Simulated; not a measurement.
# YSi2Ru2, a composed functional: a self-consistent calculation at fixed positions

Program: an electronic-structure code (development build), plane waves with its own PAW datasets. The cell is a crystal's, with a point defect. It was generated, and needn't be a real material.

## Input

Lengths are in Å, energies in eV and positions fractional. Keys for the starting density, mixing and convergence are left out.

```yaml
crystal:
  lattice:
    - [-0.015565, 4.069616, 0.003505]
    - [4.058189, -0.015565, -0.009983]
    - [2.032768, 2.023004, -4.657158]
  atoms:
    - { symbol: "Y", position: [0.996027, 0.006814, 0.994375] }
    - { symbol: Si, position: [0.746299, 0.251145, 0.496494] }
    - { symbol: Ru, position: [0.236257, 0.746569, 0.511713] }
    - { symbol: Si, position: [0.374908, 0.373986, 0.25323] }
    - { symbol: Ru, position: [0.630298, 0.623077, 0.742056] }
kpoints:
  mp_grid: { grid: [5, 5, 4], shift: [0.0, 0.0, 0.0] }
magnetization:
  spin_polarized: false
scf:
  occupations: { method: gaussian, width: 0.0193 }
  lower_state_search: "off"
hamiltonian:
  pseudopotentials: { kind: paw }
  xc: { exchange: rpw86, correlation: lda }
basis:
  ecutwfc: 420
```

## Result

- Free energy: -17194.9077 eV per cell, -3438.9815 eV per atom (its zero depends on the PAW datasets)
- Energy extrapolated to zero smearing: -17194.9071 eV per cell
- Valence electrons: 51
- k-points at the start of the run: 51
- Spin: not polarised

Electrons near each atom are the smooth valence density's integral over a sphere (radii in Å: Y 1.40, Si 1.40, Ru 1.40). The spheres may overlap, only waves up to 11 Å⁻¹ are summed, and the values aren't ionic charges.

| Atom | Electrons |
|---|---|
| Y 1 | 9.01 |
| Si 2 | 4.09 |
| Ru 3 | 15.84 |
| Si 4 | 4.17 |
| Ru 5 | 15.97 |

Long-wave Fourier components of the smooth valence density, as its integral over the cell times exp(-iG·r), in electrons:

| h k l | d, Å | Re | Im |
|---|---|---|---|
| 0 0 1 | 4.654 | -8.15 | 11.6 |
| 1 0 0 | 3.731 | -1.69 | -2.36 |
| 0 1 1 | 3.727 | -2.94 | -17.0 |
| 1 0 1 | 3.726 | -2.81 | 3.13 |
| 0 1 0 | 3.713 | -3.21 | 16.0 |
| 1 -1 0 | 2.885 | 5.01 | -0.75 |
| 1 1 1 | 2.863 | 4.96 | -0.02 |
| 0 1 2 | 2.471 | 11.7 | 2.85 |
| 1 0 -1 | 2.469 | 9.33 | 11.9 |
| 1 0 2 | 2.465 | 9.93 | -11.8 |
| 0 1 -1 | 2.459 | 11.0 | -2.63 |
| 1 -1 -1 | 2.457 | 11.6 | -6.05 |
| 1 -1 1 | 2.447 | 12.3 | 7.65 |
| 1 1 2 | 2.441 | 11.7 | 7.18 |

This state isn't known to be the ground state.
